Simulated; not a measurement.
# As2Se2P2, r2SCAN: a self-consistent calculation at fixed positions

Program: an electronic-structure code (development build), plane waves with its own PAW datasets. The cell is a known structure type with other elements put in, then strained and with its atoms displaced. It was generated, and needn't be a real material.

## Input

Lengths are in Å, energies in eV and positions fractional. Keys for the starting density, mixing and convergence are left out.

```yaml
crystal:
  lattice:
    - [3.968926, 0.054245, 0.056291]
    - [0.054245, 3.922084, 0.045008]
    - [0.118539, 0.09478, 8.122306]
  atoms:
    - { symbol: As, position: [0.009588, 0.995632, 0.004945] }
    - { symbol: As, position: [0.526144, 0.487735, 0.019971] }
    - { symbol: Se, position: [0.46397, 0.027054, 0.634414] }
    - { symbol: Se, position: [0.937234, 0.449415, 0.357531] }
    - { symbol: P, position: [0.509719, 0.001099, 0.301021] }
    - { symbol: P, position: [0.021792, 0.508375, 0.682824] }
kpoints:
  mp_grid: { grid: [5, 5, 3], shift: [0.0, 0.5, 0.0] }
magnetization:
  spin_polarized: false
scf:
  occupations: { method: fermi_dirac, width: 0.1136 }
  lower_state_search: "off"
hamiltonian:
  pseudopotentials: { kind: paw }
  xc: r2scan
basis:
  ecutwfc: 500
```

## Result

- Free energy: -22200.2428 eV per cell, -3700.0405 eV per atom (its zero depends on the PAW datasets)
- Energy extrapolated to zero smearing: -22200.1779 eV per cell
- Valence electrons: 72
- k-points at the start of the run: 38
- Spin: not polarised

Electrons near each atom are the smooth valence density's integral over a sphere (radii in Å: As 1.40, Se 1.40, P 1.39). The spheres may overlap, only waves up to 11 Å⁻¹ are summed, and the values aren't ionic charges.

| Atom | Electrons |
|---|---|
| As 1 | 13.76 |
| As 2 | 13.78 |
| Se 3 | 14.82 |
| Se 4 | 14.84 |
| P 5 | 4.07 |
| P 6 | 4.01 |

Long-wave Fourier components of the smooth valence density, as its integral over the cell times exp(-iG·r), in electrons:

| h k l | d, Å | Re | Im |
|---|---|---|---|
| 0 0 1 | 8.118 | 5.47 | -2.83 |
| 0 0 2 | 4.059 | 14.8 | -4.26 |
| 1 0 0 | 3.967 | -0.54 | 3.01 |
| 0 1 0 | 3.920 | 0.49 | -6.46 |
| 1 0 1 | 3.604 | 7.06 | -11.9 |
| 0 1 1 | 3.562 | -2.02 | 17.5 |
| 1 0 -1 | 3.525 | -5.30 | 12.2 |
| 0 1 -1 | 3.499 | 1.20 | -11.3 |
| 1 0 2 | 2.878 | -6.47 | 19.9 |
| 0 1 2 | 2.852 | 2.39 | -15.8 |
| 1 1 0 | 2.827 | -1.98 | -8.19 |
| 1 0 -2 | 2.798 | 5.76 | -18.8 |
| 0 1 -2 | 2.789 | -0.27 | 16.5 |
| 1 -1 0 | 2.751 | -3.76 | -7.64 |

This state isn't known to be the ground state.
